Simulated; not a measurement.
# Re6Ga2, a composed functional: a self-consistent calculation at fixed positions

Program: an electronic-structure code (development build), plane waves with its own PAW datasets. The cell is a crystal's, with a point defect. It was generated, and needn't be a real material.

## Input

Lengths are in Å, energies in eV and positions fractional. Keys for the starting density, mixing and convergence are left out.

```yaml
crystal:
  lattice:
    - [4.769592, -0.06128, 0.015396]
    - [-0.06128, 4.822427, 0.028782]
    - [0.015396, 0.028782, 4.720243]
  atoms:
    - { symbol: Re, position: [0.993413, 0.991237, 0.011865] }
    - { symbol: Ga, position: [0.472039, 0.502138, 0.537025] }
    - { symbol: Re, position: [0.23361, 0.979568, 0.487171] }
    - { symbol: Re, position: [0.484406, 0.725724, 0.022396] }
    - { symbol: Re, position: [0.759886, 0.000271, 0.474368] }
    - { symbol: Re, position: [0.517171, 0.251806, 0.000788] }
    - { symbol: Re, position: [0.994401, 0.489948, 0.764557] }
    - { symbol: Ga, position: [0.996198, 0.522031, 0.2417] }
kpoints:
  mp_grid: { grid: [4, 4, 4], shift: [0.0, 0.5, 0.0] }
magnetization:
  spin_polarized: false
scf:
  occupations: { method: gaussian, width: 0.1754 }
  lower_state_search: "off"
hamiltonian:
  pseudopotentials: { kind: paw }
  xc: { exchange: r2scan, correlation: pbe }
basis:
  ecutwfc: 500
```

## Result

- Free energy: -72848.2903 eV per cell, -9106.0363 eV per atom (its zero depends on the PAW datasets)
- Energy extrapolated to zero smearing: -72848.2545 eV per cell
- Valence electrons: 116
- k-points at the start of the run: 32
- Spin: not polarised

Electrons near each atom are the smooth valence density's integral over a sphere (radii in Å: Re 1.40, Ga 1.40). The spheres may overlap, only waves up to 11 Å⁻¹ are summed, and the values aren't ionic charges.

| Atom | Electrons |
|---|---|
| Re 1 | 14.36 |
| Ga 2 | 12.89 |
| Re 3 | 14.31 |
| Re 4 | 14.27 |
| Re 5 | 14.28 |
| Re 6 | 14.23 |
| Re 7 | 14.15 |
| Ga 8 | 13.01 |

Long-wave Fourier components of the smooth valence density, as its integral over the cell times exp(-iG·r), in electrons:

| h k l | d, Å | Re | Im |
|---|---|---|---|
| 0 1 0 | 4.821 | -0.61 | 2.93 |
| 1 0 0 | 4.768 | 2.28 | -0.62 |
| 0 0 1 | 4.720 | 2.64 | -2.23 |
| 1 -1 0 | 3.434 | -0.10 | 0.43 |
| 0 1 1 | 3.393 | 0.74 | -5.69 |
| 1 0 1 | 3.366 | 0.93 | 0.14 |
| 0 1 -1 | 3.352 | -5.75 | 3.66 |
| 1 1 0 | 3.348 | 6.05 | 3.10 |
| 1 0 -1 | 3.343 | -0.93 | 4.35 |
| 1 -1 -1 | 2.782 | -2.15 | -4.05 |
| 1 -1 1 | 2.772 | -2.91 | 0.61 |
| 1 1 1 | 2.748 | -0.43 | 1.58 |
| 1 1 -1 | 2.714 | -2.63 | -2.67 |
| 0 2 0 | 2.410 | 28.4 | -1.05 |

This state isn't known to be the ground state.
